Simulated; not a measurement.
# Ti2Sb2, HSE06: a self-consistent calculation at fixed positions

Program: an electronic-structure code (development build), plane waves with its own PAW datasets. The cell is strained, with displaced atoms. It was generated, and needn't be a real material.

## Input

Lengths are in Å, energies in eV and positions fractional. Keys for the starting density, mixing and convergence are left out.

```yaml
crystal:
  lattice:
    - [2.065873, 3.520932, 0.014835]
    - [-2.040629, 3.506357, -0.005834]
    - [0.031463, 0.00791, 6.078818]
  atoms:
    - { symbol: Ti, position: [0.312611, 0.310073, 0.227181] }
    - { symbol: Ti, position: [0.706327, 0.606743, 0.748555] }
    - { symbol: Sb, position: [0.044668, 0.993669, 0.015326] }
    - { symbol: Sb, position: [0.016156, 0.960993, 0.507534] }
kpoints:
  mp_grid: { grid: [3, 3, 2], shift: [0, 0, 0] }
magnetization:
  spin_polarized: false
scf:
  occupations: { method: fermi_dirac }
hamiltonian:
  pseudopotentials: { kind: paw }
  xc: hse06
basis:
  ecutwfc: 420
```

## Result

The hybrid ran on the mesh above. Its free energy and density were then corrected to a 5×5×3 mesh, by adding the change that a PBE run showed between the two meshes.

- Free energy: -17975.3294 eV per cell, -4493.8323 eV per atom (its zero depends on the PAW datasets)
- Valence electrons: 54
- k-points at the start of the run: 10
- Spin: not polarised

Electrons near each atom are the smooth valence density's integral over a sphere (radii in Å: Ti 1.40, Sb 1.40). The spheres may overlap, only waves up to 11 Å⁻¹ are summed, and the values aren't ionic charges.

| Atom | Electrons |
|---|---|
| Ti 1 | 10.87 |
| Ti 2 | 10.75 |
| Sb 3 | 13.48 |
| Sb 4 | 13.37 |

Long-wave Fourier components of the smooth valence density, as its integral over the cell times exp(-iG·r), in electrons:

| h k l | d, Å | Re | Im |
|---|---|---|---|
| 0 0 1 | 6.079 | 1.35 | -0.53 |
| 1 0 0 | 3.556 | 14.4 | -3.56 |
| 0 1 0 | 3.534 | 10.4 | 0.28 |
| 1 1 0 | 3.514 | 10.7 | -2.84 |
| 1 0 1 | 3.083 | -14.8 | -2.30 |
| 0 1 -1 | 3.065 | 11.2 | 0.62 |
| 1 0 -1 | 3.056 | 13.2 | -3.01 |
| 0 1 1 | 3.046 | -11.4 | -6.38 |
| 1 1 1 | 3.045 | 10.5 | -0.67 |
| 0 0 2 | 3.039 | 3.58 | -4.84 |
| 1 1 -1 | 3.039 | -12.3 | -4.60 |
| 1 0 2 | 2.322 | 15.2 | -4.33 |
| 0 1 -2 | 2.313 | 21.1 | 4.85 |
| 1 1 2 | 2.301 | 20.1 | 0.14 |

This state isn't known to be the ground state.
